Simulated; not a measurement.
# Fe2O2ScP2, a composed functional: a self-consistent calculation at fixed positions

Program: an electronic-structure code (development build), plane waves with its own PAW datasets. The cell is a known structure type with other elements put in, at an estimated volume. It was generated, and needn't be a real material.

## Input

Lengths are in Å, energies in eV and positions fractional. Keys for the starting density, mixing and convergence are left out.

```yaml
crystal:
  lattice:
    - [2.499991, 4.330109, 0.0]
    - [-2.499991, 4.330109, 0.0]
    - [0.0, 0.0, 7.403447]
  atoms:
    - { symbol: Fe, position: [0.6667, 0.6666, 0.7] }
    - { symbol: Fe, position: [0.3333, 0.3334, 0.3] }
    - { symbol: O, position: [0.6667, 0.6666, 0.45] }
    - { symbol: O, position: [0.3333, 0.3334, 0.55] }
    - { symbol: Sc, position: [0.0, 0.0, 0.0] }
    - { symbol: P, position: [0.6667, 0.6666, 0.25] }
    - { symbol: P, position: [0.3333, 0.3334, 0.75] }
kpoints:
  mp_grid: { grid: [4, 4, 3], shift: [0.0, 0.0, 0.5] }
magnetization:
  spin_polarized: false
scf:
  occupations: { method: fermi_dirac }
  lower_state_search: "off"
hamiltonian:
  pseudopotentials: { kind: paw }
  xc: { exchange: r2scan, correlation: pbesol }
basis:
  ecutwfc: 500
```

## Result

- Free energy: -13777.2007 eV per cell, -1968.1715 eV per atom (its zero depends on the PAW datasets)
- Energy extrapolated to zero smearing: -13777.0112 eV per cell
- Valence electrons: 65
- k-points at the start of the run: 17
- Spin: not polarised

Electrons near each atom are the smooth valence density's integral over a sphere (radii in Å: Fe 1.40, O 0.95, Sc 1.40, P 1.39). The spheres may overlap, only waves up to 11 Å⁻¹ are summed, and the values aren't ionic charges.

| Atom | Electrons |
|---|---|
| Fe 1 | 15.31 |
| Fe 2 | 15.31 |
| O 3 | 5.98 |
| O 4 | 5.98 |
| Sc 5 | 9.04 |
| P 6 | 5.76 |
| P 7 | 5.76 |

Long-wave Fourier components of the smooth valence density, as its integral over the cell times exp(-iG·r), in electrons:

| h k l | d, Å | Re | Im |
|---|---|---|---|
| 0 0 1 | 7.403 | -10.5 | 0.00 |
| 0 1 0 | 4.330 | -13.7 | 0.00 |
| 1 0 0 | 4.330 | -13.7 | 0.00 |
| 1 1 0 | 4.330 | -13.7 | 0.00 |
| 0 1 1 | 3.738 | 1.92 | 0.00 |
| 0 1 -1 | 3.738 | 29.7 | 0.00 |
| 1 0 1 | 3.738 | 1.91 | 0.00 |
| 1 0 -1 | 3.738 | 29.7 | 0.00 |
| 1 1 1 | 3.738 | 29.7 | 0.00 |
| 1 1 -1 | 3.738 | 1.91 | 0.00 |
| 0 0 2 | 3.702 | -10.3 | 0.00 |
| 0 1 2 | 2.814 | 19.7 | 0.00 |
| 0 1 -2 | 2.814 | 5.81 | 0.00 |
| 1 0 2 | 2.814 | 19.7 | 0.00 |

This state isn't known to be the ground state.
